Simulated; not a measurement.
# C6Zr6B2, PBE: a self-consistent calculation at fixed positions

Program: an electronic-structure code (development build), plane waves with its own PAW datasets. The cell is disordered. It was generated, and needn't be a real material.

## Input

Lengths are in Å, energies in eV and positions fractional. Keys for the starting density, mixing and convergence are left out.

```yaml
crystal:
  lattice:
    - [5.795027, -1.0743, 0.316145]
    - [1.106364, 5.79187, 0.823054]
    - [1.64845, -2.534944, 4.512539]
  atoms:
    - { symbol: C, position: [0.6862, 0.731681, 0.952747] }
    - { symbol: C, position: [0.712541, 0.80123, 0.256146] }
    - { symbol: Zr, position: [0.500653, 0.949409, 0.802581] }
    - { symbol: Zr, position: [0.572869, 0.48298, 0.377119] }
    - { symbol: Zr, position: [0.08927, 0.626612, 0.828862] }
    - { symbol: Zr, position: [0.036237, 0.211537, 0.970913] }
    - { symbol: C, position: [0.926073, 0.604374, 0.49573] }
    - { symbol: C, position: [0.477854, 0.554872, 0.04906] }
    - { symbol: C, position: [0.898483, 0.887006, 0.728638] }
    - { symbol: C, position: [0.181068, 0.51143, 0.182368] }
    - { symbol: B, position: [0.690249, 0.024354, 0.098252] }
    - { symbol: B, position: [0.099805, 0.945833, 0.163738] }
    - { symbol: Zr, position: [0.79324, 0.302626, 0.659844] }
    - { symbol: Zr, position: [0.295327, 0.887881, 0.417697] }
kpoints:
  mp_grid: { grid: [4, 3, 4], shift: [0.0, 0.5, 0.0] }
magnetization:
  spin_polarized: false
scf:
  occupations: { method: fermi_dirac }
  lower_state_search: "off"
hamiltonian:
  pseudopotentials: { kind: paw }
  xc: pbe
basis:
  ecutwfc: 420
```

## Result

- Free energy: -26906.8183 eV per cell, -1921.9156 eV per atom (its zero depends on the PAW datasets)
- Energy extrapolated to zero smearing: -26906.7031 eV per cell
- Valence electrons: 102
- k-points at the start of the run: 26
- Spin: not polarised

Electrons near each atom are the smooth valence density's integral over a sphere (radii in Å: C 1.06, Zr 1.40, B 1.15). The spheres may overlap, only waves up to 11 Å⁻¹ are summed, and the values aren't ionic charges.

| Atom | Electrons |
|---|---|
| C 1 | 4.30 |
| C 2 | 3.98 |
| Zr 3 | 10.67 |
| Zr 4 | 10.57 |
| Zr 5 | 10.75 |
| Zr 6 | 10.81 |
| C 7 | 3.90 |
| C 8 | 4.07 |
| C 9 | 4.13 |
| C 10 | 3.93 |
| B 11 | 3.33 |
| B 12 | 2.95 |
| Zr 13 | 10.48 |
| Zr 14 | 10.75 |

Long-wave Fourier components of the smooth valence density, as its integral over the cell times exp(-iG·r), in electrons:

| h k l | d, Å | Re | Im |
|---|---|---|---|
| 0 1 0 | 5.643 | -1.99 | 9.39 |
| 1 0 0 | 5.272 | 2.04 | 4.15 |
| 1 0 1 | 4.688 | 2.76 | 6.19 |
| 0 0 1 | 4.655 | 3.69 | 8.21 |
| 0 1 -1 | 4.332 | 0.58 | -7.55 |
| 1 1 0 | 4.188 | 3.88 | -11.9 |
| 1 -1 1 | 3.984 | 4.74 | 0.25 |
| 1 -1 0 | 3.587 | -10.0 | 1.89 |
| 1 1 1 | 3.318 | -12.8 | -2.41 |
| 0 1 1 | 3.134 | 5.35 | 2.29 |
| 1 1 -1 | 2.942 | -5.21 | 9.69 |
| 2 0 1 | 2.926 | 5.86 | -3.69 |
| 1 0 -1 | 2.902 | 10.0 | -9.51 |
| 0 2 -1 | 2.849 | -6.07 | -4.44 |

This state isn't known to be the ground state.
